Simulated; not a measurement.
# Cr2Fe2O6, PBE: a self-consistent calculation at fixed positions

Program: an electronic-structure code (development build), plane waves with its own PAW datasets. The cell is strained, with displaced atoms. It was generated, and needn't be a real material.

## Input

Lengths are in Å, energies in eV and positions fractional. Keys for the starting density, mixing and convergence are left out.

```yaml
crystal:
  lattice:
    - [2.446229, 4.283931, 0.070542]
    - [-2.588005, 4.365786, -0.044372]
    - [-2.435406, 1.496394, 4.41985]
  atoms:
    - { symbol: Cr, position: [0.34364, 0.282986, 0.06956] }
    - { symbol: Cr, position: [0.64229, 0.700577, 0.954085] }
    - { symbol: Fe, position: [0.166729, 0.706473, 0.439048] }
    - { symbol: Fe, position: [0.83633, 0.27206, 0.574383] }
    - { symbol: O, position: [0.571171, 0.147615, 0.764277] }
    - { symbol: O, position: [0.271534, 0.819783, 0.706729] }
    - { symbol: O, position: [0.964925, 0.485078, 0.766275] }
    - { symbol: O, position: [0.490924, 0.830339, 0.211813] }
    - { symbol: O, position: [0.706192, 0.198298, 0.239952] }
    - { symbol: O, position: [0.02705, 0.521296, 0.213561] }
kpoints:
  mp_grid: { grid: [4, 5, 4], shift: [0.5, 0.5, 0.5] }
magnetization:
  spin_polarized: false
scf:
  occupations: { method: fermi_dirac, width: 0.0145 }
  lower_state_search: "off"
hamiltonian:
  pseudopotentials: { kind: paw }
  xc: pbe
basis:
  ecutwfc: 420
```

## Result

- Free energy: -19117.5902 eV per cell, -1911.7590 eV per atom (its zero depends on the PAW datasets)
- Energy extrapolated to zero smearing: -19117.5861 eV per cell
- Valence electrons: 96
- k-points at the start of the run: 40
- Spin: not polarised

Electrons near each atom are the smooth valence density's integral over a sphere (radii in Å: Cr 1.40, Fe 1.40, O 0.95). The spheres may overlap, only waves up to 11 Å⁻¹ are summed, and the values aren't ionic charges.

| Atom | Electrons |
|---|---|
| Cr 1 | 14.89 |
| Cr 2 | 14.94 |
| Fe 3 | 15.81 |
| Fe 4 | 16.10 |
| O 5 | 5.74 |
| O 6 | 5.67 |
| O 7 | 5.67 |
| O 8 | 5.81 |
| O 9 | 5.70 |
| O 10 | 5.73 |

Long-wave Fourier components of the smooth valence density, as its integral over the cell times exp(-iG·r), in electrons:

| h k l | d, Å | Re | Im |
|---|---|---|---|
| 0 0 1 | 4.469 | -1.02 | -0.43 |
| 0 1 1 | 4.144 | 1.64 | 0.92 |
| 1 0 0 | 4.135 | -1.38 | 1.34 |
| 1 1 0 | 4.106 | 1.15 | 0.28 |
| 0 1 0 | 3.749 | -11.3 | -0.26 |
| 1 1 1 | 3.645 | -20.1 | 1.08 |
| 1 0 -1 | 3.542 | -13.0 | -0.18 |
| 1 0 1 | 2.697 | -27.5 | 3.71 |
| 1 1 -1 | 2.640 | -36.2 | -4.94 |
| 0 1 2 | 2.622 | -27.6 | 1.78 |
| 1 2 1 | 2.537 | 24.2 | 2.03 |
| 1 -1 -1 | 2.514 | 28.3 | 2.49 |
| 2 1 0 | 2.466 | 23.5 | 2.36 |
| 0 1 -1 | 2.330 | -3.65 | -1.53 |

This state isn't known to be the ground state.
